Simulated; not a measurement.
# WBa2OsO6, r2SCAN with spin-orbit coupling: a self-consistent calculation at fixed positions

Program: an electronic-structure code (development build), plane waves with its own PAW datasets. The cell is a known structure type with other elements put in, at an estimated volume. It was generated, and needn't be a real material.

## Input

Lengths are in Å, energies in eV and positions fractional. Keys for the starting density, mixing and convergence are left out.

```yaml
crystal:
  lattice:
    - [0.0, 4.003279, 4.003279]
    - [4.003279, 0.0, 4.003279]
    - [4.003279, 4.003279, 0.0]
  atoms:
    - { symbol: W, position: [0.0, 0.0, 0.0] }
    - { symbol: Ba, position: [0.25, 0.25, 0.25] }
    - { symbol: Ba, position: [0.75, 0.75, 0.75] }
    - { symbol: Os, position: [0.5, 0.5, 0.5] }
    - { symbol: O, position: [0.776, 0.224, 0.224] }
    - { symbol: O, position: [0.224, 0.776, 0.224] }
    - { symbol: O, position: [0.224, 0.776, 0.776] }
    - { symbol: O, position: [0.776, 0.224, 0.776] }
    - { symbol: O, position: [0.224, 0.224, 0.776] }
    - { symbol: O, position: [0.776, 0.776, 0.224] }
kpoints:
  mp_grid: { grid: [4, 4, 4], shift: [0.0, 0.0, 0.0] }
magnetization:
  noncollinear: true
  spin_orbit: true
scf:
  occupations: { method: methfessel_paxton, width: 0.0378 }
hamiltonian:
  pseudopotentials: { kind: paw_fr }
  xc: r2scan
basis:
  ecutwfc: 500
```

## Result

- Free energy: -37064.9563 eV per cell, -3706.4956 eV per atom (its zero depends on the PAW datasets)
- Energy extrapolated to zero smearing: -37064.9563 eV per cell
- Valence electrons: 86
- k-points at the start of the run: 8
- Spin: spinor wavefunctions, with every site's spin moment under 0.01 μB

Electrons near each atom are the smooth valence density's integral over a sphere (radii in Å: W 1.40, Ba 1.40, Os 1.40, O 0.95). The spheres may overlap, only waves up to 11 Å⁻¹ are summed, and the values aren't ionic charges.

| Atom | Electrons |
|---|---|
| W 1 | 15.20 |
| Ba 2 | 7.43 |
| Ba 3 | 7.43 |
| Os 4 | 14.67 |
| O 5 | 5.90 |
| O 6 | 5.90 |
| O 7 | 5.90 |
| O 8 | 5.90 |
| O 9 | 5.90 |
| O 10 | 5.90 |

Long-wave Fourier components of the smooth valence density, as its integral over the cell times exp(-iG·r), in electrons:

| h k l | d, Å | Re | Im |
|---|---|---|---|
| 0 0 1 | 4.623 | 3.08 | 0.00 |
| 0 1 0 | 4.623 | 3.08 | 0.00 |
| 1 0 0 | 4.623 | 3.08 | 0.00 |
| 1 1 1 | 4.623 | 3.08 | 0.00 |
| 0 1 1 | 4.003 | 21.1 | 0.00 |
| 1 0 1 | 4.003 | 21.1 | 0.00 |
| 1 1 0 | 4.003 | 21.1 | 0.00 |
| 1 2 1 | 2.831 | 13.6 | 0.00 |
| 2 1 1 | 2.831 | 13.6 | 0.00 |
| 0 1 -1 | 2.831 | 13.6 | 0.00 |
| 1 0 -1 | 2.831 | 13.6 | 0.00 |
| 1 1 2 | 2.831 | 13.6 | 0.00 |
| 1 -1 0 | 2.831 | 13.6 | 0.00 |
| 0 1 2 | 2.414 | -2.73 | 0.00 |

This state isn't known to be the ground state.
